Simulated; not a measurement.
# Ba2Y2Ag2Te6, r2SCAN: a self-consistent calculation at fixed positions

Program: an electronic-structure code (development build), plane waves with its own PAW datasets. The cell is a slab in vacuum. It was generated, and needn't be a real material.

## Input

Lengths are in Å, energies in eV and positions fractional. Keys for the starting density, mixing and convergence are left out.

```yaml
crystal:
  lattice:
    - [4.45297, 0.0, 0.0]
    - [2.227004, 7.386576, 0.0]
    - [0.0, 0.0, 26.46243368]
  atoms:
    - { symbol: Ba, position: [0.752585, 0.485331, 0.32475511] }
    - { symbol: Ba, position: [0.23435, 0.537055, 0.53806358] }
    - { symbol: "Y", position: [0.015009, 0.033597, 0.44424988] }
    - { symbol: "Y", position: [0.02369, 0.990395, 0.6296537] }
    - { symbol: Ag, position: [0.493794, 0.027781, 0.32121006] }
    - { symbol: Ag, position: [0.507417, 0.914377, 0.52295962] }
    - { symbol: Te, position: [0.304417, 0.302073, 0.40190509] }
    - { symbol: Te, position: [0.621842, 0.726166, 0.6158975] }
    - { symbol: Te, position: [0.725713, 0.695855, 0.46073565] }
    - { symbol: Te, position: [0.306557, 0.256238, 0.67878994] }
    - { symbol: Te, position: [0.047177, 0.858083, 0.3347504] }
    - { symbol: Te, position: [0.883111, 0.185934, 0.54590183] }
kpoints:
  mp_grid: { grid: [4, 3, 1], shift: [0.0, 0.0, 0.0] }
magnetization:
  spin_polarized: false
scf:
  occupations: { method: fermi_dirac }
  lower_state_search: "off"
hamiltonian:
  pseudopotentials: { kind: paw }
  xc: r2scan
efield:
  axis: 3
  dipole_correction: true
  amplitude: -0.234
basis:
  ecutwfc: 500
```

## Result

- Free energy: -76836.9237 eV per cell, -6403.0770 eV per atom (its zero depends on the PAW datasets)
- Energy extrapolated to zero smearing: -76836.8650 eV per cell
- Valence electrons: 176
- k-points at the start of the run: 7
- Spin: not polarised

Electrons near each atom are the smooth valence density's integral over a sphere (radii in Å: Ba 1.40, Y 1.40, Ag 1.40, Te 1.40). The spheres may overlap, only waves up to 11 Å⁻¹ are summed, and the values aren't ionic charges.

| Atom | Electrons |
|---|---|
| Ba 1 | 7.34 |
| Ba 2 | 7.42 |
| Y 3 | 8.75 |
| Y 4 | 8.89 |
| Ag 5 | 18.16 |
| Ag 6 | 18.32 |
| Te 7 | 14.24 |
| Te 8 | 14.28 |
| Te 9 | 14.38 |
| Te 10 | 14.05 |
| Te 11 | 14.29 |
| Te 12 | 14.34 |

Long-wave Fourier components of the smooth valence density, as its integral over the cell times exp(-iG·r), in electrons:

| h k l | d, Å | Re | Im |
|---|---|---|---|
| 0 0 1 | 26.462 | -129 | -13.7 |
| 0 0 2 | 13.231 | 32.6 | 8.38 |
| 0 0 3 | 8.821 | 27.4 | 11.6 |
| 0 1 0 | 7.387 | 37.8 | 3.39 |
| 0 1 1 | 7.115 | -19.3 | -16.2 |
| 0 1 -1 | 7.115 | -32.2 | 2.18 |
| 0 0 4 | 6.616 | -16.7 | -23.6 |
| 0 1 2 | 6.450 | 2.51 | 16.3 |
| 0 1 -2 | 6.450 | 1.89 | 8.50 |
| 0 1 3 | 5.663 | -4.70 | 1.09 |
| 0 1 -3 | 5.663 | 23.1 | -23.4 |
| 0 0 5 | 5.293 | -23.8 | 14.5 |
| 0 1 4 | 4.928 | 15.5 | -17.0 |
| 0 1 -4 | 4.928 | -14.0 | 25.8 |

This state isn't known to be the ground state.
